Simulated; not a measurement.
# H4Cr2, LDA with spin-orbit coupling: a self-consistent calculation at fixed positions

Program: an electronic-structure code (development build), plane waves with its own PAW datasets. The cell is strained, with displaced atoms. It was generated, and needn't be a real material.

## Input

Lengths are in Å, energies in eV and positions fractional. Keys for the starting density, mixing and convergence are left out.

```yaml
crystal:
  lattice:
    - [-1.874027, 3.738541, 1.840419]
    - [1.915368, 0.038432, 1.804895]
    - [2.034125, 1.989482, -0.080325]
  atoms:
    - { symbol: H, position: [0.114708, 0.383008, 0.258549] }
    - { symbol: H, position: [0.619902, 0.856836, 0.30476] }
    - { symbol: H, position: [0.369065, 0.083645, 0.755444] }
    - { symbol: H, position: [0.872502, 0.604775, 0.743951] }
    - { symbol: Cr, position: [0.012344, 0.018344, 0.00921] }
    - { symbol: Cr, position: [0.514353, 0.556434, 0.977971] }
kpoints:
  mp_grid: { grid: [4, 8, 8], shift: [0.0, 0.0, 0.0] }
magnetization:
  noncollinear: true
  spin_orbit: true
scf:
  occupations: { method: fermi_dirac }
hamiltonian:
  pseudopotentials: { kind: paw_fr }
  xc: lda
basis:
  ecutwfc: 420
```

## Result

- Free energy: -6707.8397 eV per cell, -1117.9733 eV per atom (its zero depends on the PAW datasets)
- Energy extrapolated to zero smearing: -6707.7915 eV per cell
- Valence electrons: 32
- k-points at the start of the run: 132
- Spin: spinor wavefunctions, with every site's spin moment under 0.01 μB

Electrons near each atom are the smooth valence density's integral over a sphere (radii in Å: H 0.66, Cr 1.40). The spheres may overlap, only waves up to 11 Å⁻¹ are summed, and the values aren't ionic charges.

| Atom | Electrons |
|---|---|
| H 1 | 0.88 |
| H 2 | 0.87 |
| H 3 | 0.91 |
| H 4 | 0.88 |
| Cr 5 | 14.93 |
| Cr 6 | 14.92 |

Long-wave Fourier components of the smooth valence density, as the integral over the cell of the density times exp(-iG·r), in electrons:

| h k l | d, Å | Re | Im |
|---|---|---|---|
| 1 0 0 | 4.333 | 0.04 | 0.15 |
| 1 0 1 | 2.385 | 0.03 | -1.64 |
| 0 1 1 | 2.350 | -0.02 | 0.31 |
| 0 0 1 | 2.321 | 15.1 | 0.67 |
| 0 1 0 | 2.227 | 0.40 | 1.85 |
| 1 1 1 | 2.193 | 14.3 | -4.00 |
| 2 0 0 | 2.166 | 14.2 | -2.40 |
| 1 -1 0 | 2.141 | 13.7 | 2.13 |
| 1 -1 -1 | 1.959 | 11.1 | 1.39 |
| 2 0 1 | 1.915 | 10.8 | -1.56 |
| 1 1 0 | 1.851 | 9.79 | -4.02 |
| 1 0 -1 | 1.819 | 0.21 | 1.14 |
| 2 -1 0 | 1.712 | 0.04 | -1.05 |
| 2 1 1 | 1.711 | 0.05 | 0.37 |

This state isn't known to be the ground state.
